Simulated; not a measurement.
# La3NInBaHSiGa, r2SCAN: a self-consistent calculation at fixed positions

Program: an electronic-structure code (development build), plane waves with its own PAW datasets. The cell is a stack of two films. It was generated, and needn't be a real material.

## Input

Lengths are in Å, energies in eV and positions fractional. Keys for the starting density, mixing and convergence are left out.

```yaml
crystal:
  lattice:
    - [4.564216, 0.011747, 0.096519]
    - [-0.012954, -5.322368, 0.033896]
    - [0.199629, -0.063576, 9.890195]
  atoms:
    - { symbol: La, position: [0.870411, 0.323549, 0.143223] }
    - { symbol: La, position: [0.8748, 0.821928, 0.418332] }
    - { symbol: La, position: [0.368697, 0.330267, 0.424941] }
    - { symbol: "N", position: [0.846986, 0.328546, 0.424615] }
    - { symbol: In, position: [0.365355, 0.824006, 0.141683] }
    - { symbol: Ba, position: [0.720632, 0.289207, 0.662211] }
    - { symbol: H, position: [0.223516, 0.411848, 0.781715] }
    - { symbol: Si, position: [0.727031, 0.841733, 0.903316] }
    - { symbol: Ga, position: [0.216417, 0.749289, 0.77893] }
kpoints:
  mp_grid: { grid: [4, 4, 2], shift: [0.0, 0.0, 0.5] }
magnetization:
  spin_polarized: false
scf:
  occupations: { method: cold, width: 0.0135 }
  lower_state_search: "off"
hamiltonian:
  pseudopotentials: { kind: paw }
  xc: r2scan
basis:
  ecutwfc: 500
```

## Result

- Free energy: -35202.6810 eV per cell, -3911.4090 eV per atom (its zero depends on the PAW datasets)
- Energy extrapolated to zero smearing: -35202.6809 eV per cell
- Valence electrons: 79
- k-points at the start of the run: 16
- Spin: not polarised

Electrons near each atom are the smooth valence density's integral over a sphere (radii in Å: La 1.40, N 1.02, In 1.40, Ba 1.40, H 0.66, Si 1.40, Ga 1.40). The spheres may overlap, only waves up to 11 Å⁻¹ are summed, and the values aren't ionic charges.

| Atom | Electrons |
|---|---|
| La 1 | 8.12 |
| La 2 | 8.23 |
| La 3 | 8.57 |
| N 4 | 4.99 |
| In 5 | 11.44 |
| Ba 6 | 7.54 |
| H 7 | 0.64 |
| Si 8 | 3.03 |
| Ga 9 | 11.89 |

Long-wave Fourier components of the smooth valence density, as its integral over the cell times exp(-iG·r), in electrons:

| h k l | d, Å | Re | Im |
|---|---|---|---|
| 0 0 1 | 9.883 | -7.07 | -5.94 |
| 0 1 0 | 5.322 | -2.05 | 5.58 |
| 0 0 2 | 4.942 | -6.55 | -0.36 |
| 0 1 1 | 4.711 | -0.68 | 10.7 |
| 0 1 -1 | 4.661 | 10.6 | 13.5 |
| 1 0 0 | 4.561 | 1.43 | -2.63 |
| 1 0 1 | 4.208 | 1.94 | -6.02 |
| 1 0 -1 | 4.078 | -7.65 | -9.19 |
| 0 1 2 | 3.645 | -3.10 | -11.1 |
| 0 1 -2 | 3.598 | 2.48 | -7.71 |
| 1 -1 0 | 3.473 | -19.4 | -0.94 |
| 1 1 0 | 3.454 | 15.5 | -3.48 |
| 1 0 2 | 3.423 | 0.30 | 15.8 |
| 1 1 1 | 3.302 | -6.95 | -2.53 |

This state isn't known to be the ground state.
